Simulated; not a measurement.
# F12Co2Sn2, r2SCAN: a self-consistent calculation at fixed positions

Program: an electronic-structure code (development build), plane waves with its own PAW datasets. The cell is a slab in vacuum. It was generated, and needn't be a real material.

## Input

Lengths are in Å, energies in eV and positions fractional. Keys for the starting density, mixing and convergence are left out.

```yaml
crystal:
  lattice:
    - [5.418677, 0.0, 0.0]
    - [0.22041, 5.226781, 0.0]
    - [0.0, 0.0, 23.89778735]
  atoms:
    - { symbol: F, position: [0.995143, 0.167355, 0.43128498] }
    - { symbol: F, position: [0.556218, 0.687993, 0.59220823] }
    - { symbol: F, position: [0.900866, 0.653221, 0.46641839] }
    - { symbol: F, position: [0.46827, 0.19481, 0.626439] }
    - { symbol: F, position: [0.182579, 0.724098, 0.36373203] }
    - { symbol: F, position: [0.73313, 0.257184, 0.52732213] }
    - { symbol: F, position: [0.69911, 0.53215, 0.35568147] }
    - { symbol: F, position: [0.261799, 0.054412, 0.51688394] }
    - { symbol: F, position: [0.353334, 0.562848, 0.48240604] }
    - { symbol: F, position: [0.901293, 0.092137, 0.64431854] }
    - { symbol: F, position: [0.524696, 0.952437, 0.41887577] }
    - { symbol: F, position: [0.076001, 0.483478, 0.58105181] }
    - { symbol: Co, position: [0.354935, 0.348017, 0.3910508] }
    - { symbol: Co, position: [0.905288, 0.869739, 0.55493357] }
    - { symbol: Sn, position: [0.851302, 0.841683, 0.38984729] }
    - { symbol: Sn, position: [0.406042, 0.36758, 0.55596313] }
kpoints:
  mp_grid: { grid: [4, 4, 1], shift: [0.5, 0.5, 0.0] }
magnetization:
  spin_polarized: false
scf:
  occupations: { method: fermi_dirac }
  lower_state_search: "off"
hamiltonian:
  pseudopotentials: { kind: paw }
  xc: r2scan
efield:
  axis: 3
  dipole_correction: true
  amplitude: 0.02
basis:
  ecutwfc: 500
```

## Result

- Free energy: -32048.1182 eV per cell, -2003.0074 eV per atom (its zero depends on the PAW datasets)
- Energy extrapolated to zero smearing: -32047.8608 eV per cell
- Valence electrons: 146
- k-points at the start of the run: 8
- Spin: not polarised

Electrons near each atom are the smooth valence density's integral over a sphere (radii in Å: F 0.96, Co 1.39, Sn 1.40). The spheres may overlap, only waves up to 11 Å⁻¹ are summed, and the values aren't ionic charges.

| Atom | Electrons |
|---|---|
| F 1 | 6.63 |
| F 2 | 6.65 |
| F 3 | 6.67 |
| F 4 | 6.68 |
| F 5 | 6.72 |
| F 6 | 6.72 |
| F 7 | 6.70 |
| F 8 | 6.68 |
| F 9 | 6.69 |
| F 10 | 6.42 |
| F 11 | 6.70 |
| F 12 | 6.71 |
| Co 13 | 15.61 |
| Co 14 | 15.43 |
| Sn 15 | 12.42 |
| Sn 16 | 12.69 |

Long-wave Fourier components of the smooth valence density, as the integral over the cell of the density times exp(-iG·r), in electrons:

| h k l | d, Å | Re | Im |
|---|---|---|---|
| 0 0 1 | 23.898 | -123 | -8.55 |
| 0 0 2 | 11.949 | 65.0 | 9.51 |
| 0 0 3 | 7.966 | -3.39 | -0.36 |
| 0 0 4 | 5.974 | -34.6 | -14.9 |
| 1 0 0 | 5.414 | -0.08 | 1.02 |
| 1 0 1 | 5.280 | -4.06 | 0.94 |
| 1 0 -1 | 5.280 | 3.09 | -0.68 |
| 0 1 0 | 5.227 | -3.19 | -1.41 |
| 0 1 1 | 5.106 | 11.1 | 8.54 |
| 0 1 -1 | 5.106 | -6.29 | -6.30 |
| 1 0 2 | 4.931 | 7.59 | -3.14 |
| 1 0 -2 | 4.931 | -3.25 | -1.57 |
| 0 1 2 | 4.789 | -10.7 | -7.94 |
| 0 1 -2 | 4.789 | 9.58 | 7.16 |

This state isn't known to be the ground state. Spin polarisation was switched off, and a magnetic state may lie much lower.
